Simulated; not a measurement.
# Pd4Eu8, PBE: a self-consistent calculation at fixed positions

Program: an electronic-structure code (development build), plane waves with its own PAW datasets. The cell is a known structure type with other elements put in, at an estimated volume. It was generated, and needn't be a real material.

## Input

Lengths are in Å, energies in eV and positions fractional. Keys for the starting density, mixing and convergence are left out.

```yaml
crystal:
  lattice:
    - [0.0, 0.0, 12.18210424]
    - [4.09066749, -4.09066749, 3.04552656]
    - [4.09066749, 4.09066749, -3.04552656]
  atoms:
    - { symbol: Pd, position: [0.125, 0.0, 0.0] }
    - { symbol: Pd, position: [0.625, 0.0, 0.0] }
    - { symbol: Pd, position: [0.375, 0.0, 0.0] }
    - { symbol: Pd, position: [0.875, 0.0, 0.0] }
    - { symbol: Eu, position: [0.329, 0.5, 0.816] }
    - { symbol: Eu, position: [0.829, 0.5, 0.816] }
    - { symbol: Eu, position: [0.079, 0.184, 0.5] }
    - { symbol: Eu, position: [0.579, 0.184, 0.5] }
    - { symbol: Eu, position: [0.171, 0.5, 0.184] }
    - { symbol: Eu, position: [0.671, 0.5, 0.184] }
    - { symbol: Eu, position: [0.421, 0.816, 0.5] }
    - { symbol: Eu, position: [0.921, 0.816, 0.5] }
kpoints:
  mp_grid: { grid: [2, 3, 3], shift: [0.5, 0.0, 0.0] }
magnetization:
  spin_polarized: true
scf:
  occupations: { method: fermi_dirac }
hamiltonian:
  pseudopotentials: { kind: paw }
  xc: pbe
basis:
  ecutwfc: 420
```

## Result

- Free energy: -98027.7897 eV per cell, -8168.9825 eV per atom (its zero depends on the PAW datasets)
- Energy extrapolated to zero smearing: -98027.4709 eV per cell
- Valence electrons: 208
- k-points at the start of the run: 6
- Spin: collinear

Electrons near each atom are the smooth valence density's integral over a sphere (radii in Å: Pd 1.40, Eu 1.40). The spheres may overlap, only waves up to 11 Å⁻¹ are summed, and the values aren't ionic charges. The spin moments are the program's own, from other spheres that don't overlap.

| Atom | Electrons | Spin moment, μB |
|---|---|---|
| Pd 1 | 17.07 | -0.04 |
| Pd 2 | 17.07 | -0.04 |
| Pd 3 | 17.07 | -0.04 |
| Pd 4 | 17.07 | -0.04 |
| Eu 5 | 14.74 | 6.95 |
| Eu 6 | 14.74 | 6.95 |
| Eu 7 | 14.74 | 6.95 |
| Eu 8 | 14.74 | 6.95 |
| Eu 9 | 14.74 | 6.95 |
| Eu 10 | 14.74 | 6.95 |
| Eu 11 | 14.74 | 6.95 |
| Eu 12 | 14.74 | 6.95 |

Long-wave Fourier components of the smooth valence density, as its integral over the cell times exp(-iG·r), in electrons:

| h k l | d, Å | Re | Im |
|---|---|---|---|
| 0 0 1 | 5.785 | 30.2 | 0.00 |
| 0 1 0 | 5.785 | 30.2 | 0.00 |
| 0 1 1 | 4.091 | 18.0 | 0.00 |
| 0 1 -1 | 4.091 | 18.0 | 0.00 |
| 2 1 -2 | 3.136 | -61.8 | 0.00 |
| 2 2 -1 | 3.136 | 61.8 | 0.00 |
| 2 0 -2 | 3.136 | 61.8 | 0.00 |
| 2 2 0 | 3.136 | -61.8 | 0.00 |
| 2 1 1 | 3.136 | 61.8 | 0.00 |
| 2 -1 -1 | 3.136 | -61.8 | 0.00 |
| 2 0 1 | 3.136 | -61.8 | 0.00 |
| 2 -1 0 | 3.136 | 61.8 | 0.00 |
| 4 1 -1 | 3.046 | 31.6 | 0.00 |
| 0 0 2 | 2.893 | 57.3 | 0.00 |

This state isn't known to be the ground state.
